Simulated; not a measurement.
# Hg4Ba4S8, r2SCAN: a self-consistent calculation at fixed positions

Program: an electronic-structure code (development build), plane waves with its own PAW datasets. The cell is a slab in vacuum. It was generated, and needn't be a real material.

## Input

Lengths are in Å, energies in eV and positions fractional. Keys for the starting density, mixing and convergence are left out.

```yaml
crystal:
  lattice:
    - [14.929681, 0.0, 0.0]
    - [-0.076763, 7.443763, 0.0]
    - [0.0, 0.0, 11.331066]
  atoms:
    - { symbol: Hg, position: [0.374351, 0.556704, 0.293082] }
    - { symbol: Hg, position: [0.65265, 0.053283, 0.283134] }
    - { symbol: Hg, position: [0.16685, 0.21659, 0.29249] }
    - { symbol: Hg, position: [0.858285, 0.719248, 0.279022] }
    - { symbol: Ba, position: [0.407035, 0.064064, 0.095212] }
    - { symbol: Ba, position: [0.604139, 0.569207, 0.105625] }
    - { symbol: Ba, position: [0.112397, 0.743325, 0.084813] }
    - { symbol: Ba, position: [0.895177, 0.243094, 0.096042] }
    - { symbol: S, position: [0.530923, 0.272308, 0.291427] }
    - { symbol: S, position: [0.496083, 0.781961, 0.27998] }
    - { symbol: S, position: [0.256205, 0.945784, 0.285478] }
    - { symbol: S, position: [0.781548, 0.451777, 0.287988] }
    - { symbol: S, position: [0.28524, 0.455247, 0.090092] }
    - { symbol: S, position: [0.722966, 0.973889, 0.087847] }
    - { symbol: S, position: [0.046887, 0.452303, 0.282375] }
    - { symbol: S, position: [0.986587, 0.95018, 0.278266] }
kpoints:
  mp_grid: { grid: [2, 3, 1], shift: [0.0, 0.5, 0.0] }
magnetization:
  spin_polarized: false
scf:
  occupations: { method: fermi_dirac }
  lower_state_search: "off"
hamiltonian:
  pseudopotentials: { kind: paw }
  xc: r2scan
basis:
  ecutwfc: 500
```

## Result

- Free energy: -86426.1358 eV per cell, -5401.6335 eV per atom (its zero depends on the PAW datasets)
- Energy extrapolated to zero smearing: -86426.1207 eV per cell
- Valence electrons: 168
- k-points at the start of the run: 4
- Spin: not polarised

Electrons near each atom are the smooth valence density's integral over a sphere (radii in Å: Hg 1.40, Ba 1.40, S 1.32). The spheres may overlap, only waves up to 11 Å⁻¹ are summed, and the values aren't ionic charges.

| Atom | Electrons |
|---|---|
| Hg 1 | 18.43 |
| Hg 2 | 18.49 |
| Hg 3 | 18.52 |
| Hg 4 | 18.60 |
| Ba 5 | 7.29 |
| Ba 6 | 7.30 |
| Ba 7 | 7.28 |
| Ba 8 | 7.29 |
| S 9 | 5.20 |
| S 10 | 5.23 |
| S 11 | 5.19 |
| S 12 | 5.30 |
| S 13 | 5.10 |
| S 14 | 5.18 |
| S 15 | 5.14 |
| S 16 | 5.14 |

Long-wave Fourier components of the smooth valence density, as its integral over the cell times exp(-iG·r), in electrons:

| h k l | d, Å | Re | Im |
|---|---|---|---|
| 1 0 0 | 14.929 | -5.16 | 0.26 |
| 0 0 1 | 11.331 | 13.5 | -136 |
| 1 0 1 | 9.026 | 0.38 | 5.66 |
| 1 0 -1 | 9.026 | -1.86 | -2.09 |
| 2 0 0 | 7.464 | -11.4 | 1.78 |
| 0 1 0 | 7.444 | 0.89 | 0.19 |
| 1 -1 0 | 6.689 | 12.5 | 13.4 |
| 1 1 0 | 6.634 | -11.8 | 15.2 |
| 2 0 1 | 6.233 | 2.05 | 9.38 |
| 2 0 -1 | 6.233 | -1.53 | -9.35 |
| 0 1 1 | 6.221 | 1.75 | 0.57 |
| 0 1 -1 | 6.221 | 0.86 | 1.76 |
| 1 -1 1 | 5.760 | 4.06 | -14.2 |
| 1 -1 -1 | 5.760 | -18.2 | 13.2 |

This state isn't known to be the ground state.
